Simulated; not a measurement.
# Ni4FeGe2Se7, r2SCAN +U: a self-consistent calculation at fixed positions

Program: an electronic-structure code (development build), plane waves with its own PAW datasets. The cell is a known structure type with other elements put in, then strained and with its atoms displaced. It was generated, and needn't be a real material.

## Input

Lengths are in Å, energies in eV and positions fractional. Keys for the starting density, mixing and convergence are left out.

```yaml
crystal:
  lattice:
    - [0.056833, 5.63624, 0.151817]
    - [5.996261, -2.755864, 0.047656]
    - [1.115655, -0.22031, -8.340261]
  atoms:
    - { symbol: Ni, position: [0.870713, 0.33984, 0.037568] }
    - { symbol: Ni, position: [0.54037, 0.725697, 0.874867] }
    - { symbol: Ni, position: [0.410044, 0.442911, 0.364422] }
    - { symbol: Ni, position: [0.989379, 0.570804, 0.645332] }
    - { symbol: Fe, position: [0.73783, 0.043157, 0.499663] }
    - { symbol: Ge, position: [0.231713, 0.909907, 0.173464] }
    - { symbol: Ge, position: [0.313133, 0.128746, 0.788374] }
    - { symbol: Se, position: [0.941072, 0.008035, 0.995056] }
    - { symbol: Se, position: [0.589047, 0.186633, 0.256313] }
    - { symbol: Se, position: [0.380065, 0.835585, 0.700035] }
    - { symbol: Se, position: [0.213243, 0.515471, 0.144478] }
    - { symbol: Se, position: [0.668077, 0.378861, 0.857121] }
    - { symbol: Se, position: [0.817568, 0.703284, 0.422168] }
    - { symbol: Se, position: [0.145323, 0.318557, 0.570362] }
kpoints:
  mp_grid: { grid: [4, 3, 2], shift: [0.5, 0.5, 0.0] }
magnetization:
  spin_polarized: false
scf:
  occupations: { method: fermi_dirac, width: 0.0892 }
  lower_state_search: "off"
hamiltonian:
  pseudopotentials: { kind: paw }
  xc: r2scan
  hubbard:
    projectors: all-electron-ortho-atomic
    sites:
      - { species: Fe, l: d, u_eff: 4.44 }
      - { species: Ni, l: d, u_eff: 4.71 }
basis:
  ecutwfc: 500
```

## Result

- Free energy: -74805.4197 eV per cell, -5343.2443 eV per atom (its zero depends on the PAW datasets)
- Energy extrapolated to zero smearing: -74805.3447 eV per cell
- Valence electrons: 228
- k-points at the start of the run: 12
- Spin: not polarised

Electrons near each atom are the smooth valence density's integral over a sphere (radii in Å: Ni 1.38, Fe 1.40, Ge 1.40, Se 1.40). The spheres may overlap, only waves up to 11 Å⁻¹ are summed, and the values aren't ionic charges.

| Atom | Electrons |
|---|---|
| Ni 1 | 18.87 |
| Ni 2 | 18.11 |
| Ni 3 | 18.00 |
| Ni 4 | 17.84 |
| Fe 5 | 15.33 |
| Ge 6 | 12.94 |
| Ge 7 | 13.33 |
| Se 8 | 15.07 |
| Se 9 | 15.25 |
| Se 10 | 15.86 |
| Se 11 | 15.38 |
| Se 12 | 15.94 |
| Se 13 | 15.06 |
| Se 14 | 15.34 |

Eigenvalues of the Hubbard occupation matrices (for one spin):

- Ni 1 3d: 0.79 0.91 0.93 0.94 0.96
- Ni 2 3d: 0.85 0.88 0.91 0.96 0.96
- Ni 3 3d: 0.76 0.90 0.93 0.96 0.96
- Ni 4 3d: 0.68 0.93 0.94 0.96 0.98
- Fe 5 3d: 0.16 0.20 0.97 0.98 0.99

Long-wave Fourier components of the smooth valence density, as its integral over the cell times exp(-iG·r), in electrons:

| h k l | d, Å | Re | Im |
|---|---|---|---|
| 0 0 1 | 8.352 | 2.62 | 8.91 |
| 0 1 0 | 5.986 | -16.8 | -11.8 |
| 0 1 1 | 5.149 | -6.90 | -3.82 |
| 1 0 0 | 5.148 | -4.78 | 2.40 |
| 1 -1 0 | 5.042 | -15.8 | 9.19 |
| 0 1 -1 | 4.624 | 21.0 | -10.2 |
| 1 -1 -1 | 4.513 | -11.4 | 4.88 |
| 1 0 -1 | 4.384 | 1.47 | 3.58 |
| 1 0 1 | 4.380 | 0.25 | 2.52 |
| 0 0 2 | 4.176 | 3.64 | 0.10 |
| 1 -1 1 | 4.144 | -11.8 | -10.2 |
| 0 1 2 | 3.623 | -1.97 | -10.3 |
| 1 -1 -2 | 3.380 | 9.46 | -14.6 |
| 1 1 0 | 3.298 | -1.26 | -0.40 |

This state isn't known to be the ground state.
